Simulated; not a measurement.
# IrScBa2O6, r2SCAN: a self-consistent calculation at fixed positions

Program: an electronic-structure code (development build), plane waves with its own PAW datasets. The cell is a known structure type with other elements put in, at an estimated volume. It was generated, and needn't be a real material.

## Input

Lengths are in Å, energies in eV and positions fractional. Keys for the starting density, mixing and convergence are left out.

```yaml
crystal:
  lattice:
    - [0.0, 4.0631352, 4.0631352]
    - [4.0631352, 0.0, 4.0631352]
    - [4.0631352, 4.0631352, 0.0]
  atoms:
    - { symbol: Ir, position: [0.0, 0.0, 0.0], spin: 4.0 }
    - { symbol: Sc, position: [0.5, 0.5, 0.5] }
    - { symbol: Ba, position: [0.25, 0.25, 0.25] }
    - { symbol: Ba, position: [0.75, 0.75, 0.75] }
    - { symbol: O, position: [0.760882286, 0.239117714, 0.239117714] }
    - { symbol: O, position: [0.239117714, 0.760882286, 0.760882286] }
    - { symbol: O, position: [0.239117714, 0.760882286, 0.239117714] }
    - { symbol: O, position: [0.760882286, 0.239117714, 0.760882286] }
    - { symbol: O, position: [0.239117714, 0.239117714, 0.760882286] }
    - { symbol: O, position: [0.760882286, 0.760882286, 0.239117714] }
kpoints:
  mp_grid: { grid: [4, 4, 4], shift: [0.0, 0.0, 0.0] }
magnetization:
  spin_polarized: true
scf:
  occupations: { method: fermi_dirac }
hamiltonian:
  pseudopotentials: { kind: paw }
  xc: r2scan
basis:
  ecutwfc: 500
```

## Result

- Free energy: -29440.5579 eV per cell, -2944.0558 eV per atom (its zero depends on the PAW datasets)
- Energy extrapolated to zero smearing: -29440.5127 eV per cell
- Valence electrons: 84
- k-points at the start of the run: 8
- Spin: collinear
- Total spin moment of the cell: about 2.0 μB

Electrons near each atom are the smooth valence density's integral over a sphere (radii in Å: Ir 1.40, Sc 1.40, Ba 1.40, O 0.95). The spheres may overlap, only waves up to 11 Å⁻¹ are summed, and the values aren't ionic charges. The spin moments are the program's own, from other spheres that don't overlap.

| Atom | Electrons | Spin moment, μB |
|---|---|---|
| Ir 1 | 16.82 | 0.81 |
| Sc 2 | 9.94 | -0.02 |
| Ba 3 | 7.40 | 0.01 |
| Ba 4 | 7.40 | 0.01 |
| O 5 | 5.75 | 0.13 |
| O 6 | 5.75 | 0.13 |
| O 7 | 5.75 | 0.13 |
| O 8 | 5.75 | 0.13 |
| O 9 | 5.75 | 0.13 |
| O 10 | 5.75 | 0.13 |

Long-wave Fourier components of the smooth valence density, as its integral over the cell times exp(-iG·r), in electrons:

| h k l | d, Å | Re | Im |
|---|---|---|---|
| 0 0 1 | 4.692 | 7.02 | 0.00 |
| 0 1 0 | 4.692 | 7.02 | 0.00 |
| 1 0 0 | 4.692 | 7.02 | 0.00 |
| 1 1 1 | 4.692 | 7.02 | 0.00 |
| 0 1 1 | 4.063 | 19.7 | 0.00 |
| 1 0 1 | 4.063 | 19.7 | 0.00 |
| 1 1 0 | 4.063 | 19.7 | 0.00 |
| 1 2 1 | 2.873 | 12.9 | 0.00 |
| 2 1 1 | 2.873 | 12.9 | 0.00 |
| 0 1 -1 | 2.873 | 12.9 | 0.00 |
| 1 0 -1 | 2.873 | 12.9 | 0.00 |
| 1 1 2 | 2.873 | 12.9 | 0.00 |
| 1 -1 0 | 2.873 | 12.9 | 0.00 |
| 0 1 2 | 2.450 | 2.08 | 0.00 |

This state isn't known to be the ground state.
